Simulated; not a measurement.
# Ge2Fe2Lu, PBE with spin-orbit coupling: a self-consistent calculation at fixed positions

Program: an electronic-structure code (development build), plane waves with its own PAW datasets. The cell is a known structure type with other elements put in, then strained and with its atoms displaced. It was generated, and needn't be a real material.

## Input

Lengths are in Å, energies in eV and positions fractional. Keys for the starting density, mixing and convergence are left out.

```yaml
crystal:
  lattice:
    - [-0.002839, 3.893835, 0.005327]
    - [3.896878, -0.002839, -3.0e-05]
    - [1.947059, 1.938464, -5.133264]
  atoms:
    - { symbol: Ge, position: [0.39626, 0.383301, 0.255869] }
    - { symbol: Ge, position: [0.59986, 0.62288, 0.762234] }
    - { symbol: Fe, position: [0.763552, 0.268042, 0.503237], spin: 4, spin_axis: [0.33441, 0.33294, -0.88166] }
    - { symbol: Fe, position: [0.248942, 0.7446, 0.500707], spin: 4, spin_axis: [0.33441, 0.33294, -0.88166] }
    - { symbol: Lu, position: [0.022278, 0.000778, 0.985609] }
kpoints:
  mp_grid: { grid: [5, 5, 4], shift: [0.5, 0.5, 0.0] }
magnetization:
  noncollinear: true
  spin_orbit: true
scf:
  occupations: { method: cold, width: 0.0251 }
hamiltonian:
  pseudopotentials: { kind: paw_fr }
  xc: pbe
basis:
  ecutwfc: 420
```

## Result

- Free energy: -32302.9929 eV per cell, -6460.5986 eV per atom (its zero depends on the PAW datasets)
- Energy extrapolated to zero smearing: -32302.9931 eV per cell
- Valence electrons: 85
- k-points at the start of the run: 100
- Spin: spinor wavefunctions
- Total spin moment of the cell: about (1.0, -1.7, 0.3) μB

Electrons near each atom are the smooth valence density's integral over a sphere (radii in Å: Ge 1.40, Fe 1.40, Lu 1.40). The spheres may overlap, only waves up to 11 Å⁻¹ are summed, and the values aren't ionic charges. The spin moments are the program's own, under a smooth weight round each atom that overlaps its neighbours', so an atom can show some of a neighbour's spin and they needn't add up to the total.

| Atom | Electrons | Spin moment (x, y, z), μB |
|---|---|---|
| Ge 1 | 13.53 | 0.00, 0.00, 0.00 |
| Ge 2 | 13.50 | 0.00, 0.00, 0.00 |
| Fe 3 | 16.02 | 0.51, -0.83, 0.16 |
| Fe 4 | 16.02 | 0.50, -0.83, 0.16 |
| Lu 5 | 22.90 | -0.01, 0.01, 0.00 |

Long-wave Fourier components of the smooth valence density, as its integral over the cell times exp(-iG·r), in electrons:

| h k l | d, Å | Re | Im |
|---|---|---|---|
| 0 0 1 | 5.136 | -6.46 | 2.27 |
| 1 0 0 | 3.644 | 2.78 | -2.92 |
| 0 1 1 | 3.643 | 6.09 | 2.67 |
| 0 1 0 | 3.643 | 1.49 | 0.29 |
| 1 0 1 | 3.638 | 4.50 | -0.29 |
| 1 -1 0 | 2.756 | 12.6 | -1.62 |
| 1 1 1 | 2.752 | 12.9 | -0.07 |
| 1 0 -1 | 2.575 | 24.5 | -2.82 |
| 0 1 2 | 2.572 | 25.7 | 1.20 |
| 0 1 -1 | 2.572 | 28.6 | -1.07 |
| 0 0 2 | 2.568 | 18.4 | 4.30 |
| 1 0 2 | 2.568 | 30.4 | -0.84 |
| 1 -1 -1 | 2.431 | 36.6 | -2.87 |
| 1 1 0 | 2.428 | 37.4 | -3.72 |

This state isn't known to be the ground state.
